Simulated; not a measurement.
# Ta4Se8Ga, PBE: a self-consistent calculation at fixed positions

Program: an electronic-structure code (development build), plane waves with its own PAW datasets. The cell is disordered. It was generated, and needn't be a real material.

## Input

Lengths are in Å, energies in eV and positions fractional. Keys for the starting density, mixing and convergence are left out.

```yaml
crystal:
  lattice:
    - [7.192931, 0.575442, 0.699101]
    - [1.658402, 5.398627, -0.236754]
    - [0.51039, -0.069219, 7.507949]
  atoms:
    - { symbol: Ta, position: [0.781029, 0.781163, 0.713225] }
    - { symbol: Ta, position: [0.010532, 0.175767, 0.722029] }
    - { symbol: Ta, position: [0.435433, 0.276499, 0.607859] }
    - { symbol: Ta, position: [0.330291, 0.350111, 0.180912] }
    - { symbol: Se, position: [0.141713, 0.682634, 0.871112] }
    - { symbol: Se, position: [0.399298, 0.79039, 0.556144] }
    - { symbol: Se, position: [0.360138, 0.969028, 0.895371] }
    - { symbol: Se, position: [0.70659, 0.429055, 0.043934] }
    - { symbol: Se, position: [0.020563, 0.06756, 0.117022] }
    - { symbol: Se, position: [0.065151, 0.820998, 0.403084] }
    - { symbol: Se, position: [0.90218, 0.489312, 0.327766] }
    - { symbol: Se, position: [0.401817, 0.818119, 0.213876] }
    - { symbol: Ga, position: [0.739144, 0.884106, 0.10566] }
kpoints:
  mp_grid: { grid: [3, 4, 3], shift: [0.5, 0.5, 0.0] }
magnetization:
  spin_polarized: false
scf:
  occupations: { method: fermi_dirac }
  lower_state_search: "off"
hamiltonian:
  pseudopotentials: { kind: paw }
  xc: pbe
basis:
  ecutwfc: 420
```

## Result

- Free energy: -87254.7547 eV per cell, -6711.9042 eV per atom (its zero depends on the PAW datasets)
- Energy extrapolated to zero smearing: -87254.5658 eV per cell
- Valence electrons: 193
- k-points at the start of the run: 18
- Spin: not polarised

Electrons near each atom are the smooth valence density's integral over a sphere (radii in Å: Ta 1.40, Se 1.40, Ga 1.40). The spheres may overlap, only waves up to 11 Å⁻¹ are summed, and the values aren't ionic charges.

| Atom | Electrons |
|---|---|
| Ta 1 | 10.79 |
| Ta 2 | 10.77 |
| Ta 3 | 10.73 |
| Ta 4 | 10.78 |
| Se 5 | 15.03 |
| Se 6 | 15.04 |
| Se 7 | 15.20 |
| Se 8 | 15.03 |
| Se 9 | 15.22 |
| Se 10 | 15.08 |
| Se 11 | 14.93 |
| Se 12 | 15.23 |
| Ga 13 | 11.96 |

Long-wave Fourier components of the smooth valence density, as its integral over the cell times exp(-iG·r), in electrons:

| h k l | d, Å | Re | Im |
|---|---|---|---|
| 0 0 1 | 7.390 | 18.3 | -13.4 |
| 1 0 0 | 6.637 | 8.92 | -16.8 |
| 1 0 1 | 5.472 | 8.23 | 2.09 |
| 0 1 0 | 5.242 | 16.7 | 31.4 |
| 1 1 0 | 5.154 | 7.73 | -22.0 |
| 1 0 -1 | 4.535 | -8.21 | 14.7 |
| 0 1 -1 | 4.487 | 7.25 | -17.0 |
| 1 1 1 | 4.328 | -4.30 | -11.6 |
| 1 1 -1 | 4.133 | 11.6 | -2.46 |
| 0 1 1 | 4.091 | 8.01 | -0.89 |
| 0 0 2 | 3.695 | -5.96 | -16.0 |
| 1 -1 0 | 3.524 | -11.4 | -14.5 |
| 1 0 2 | 3.520 | 6.57 | 28.6 |
| 2 1 0 | 3.444 | 16.2 | -4.60 |

This state isn't known to be the ground state.
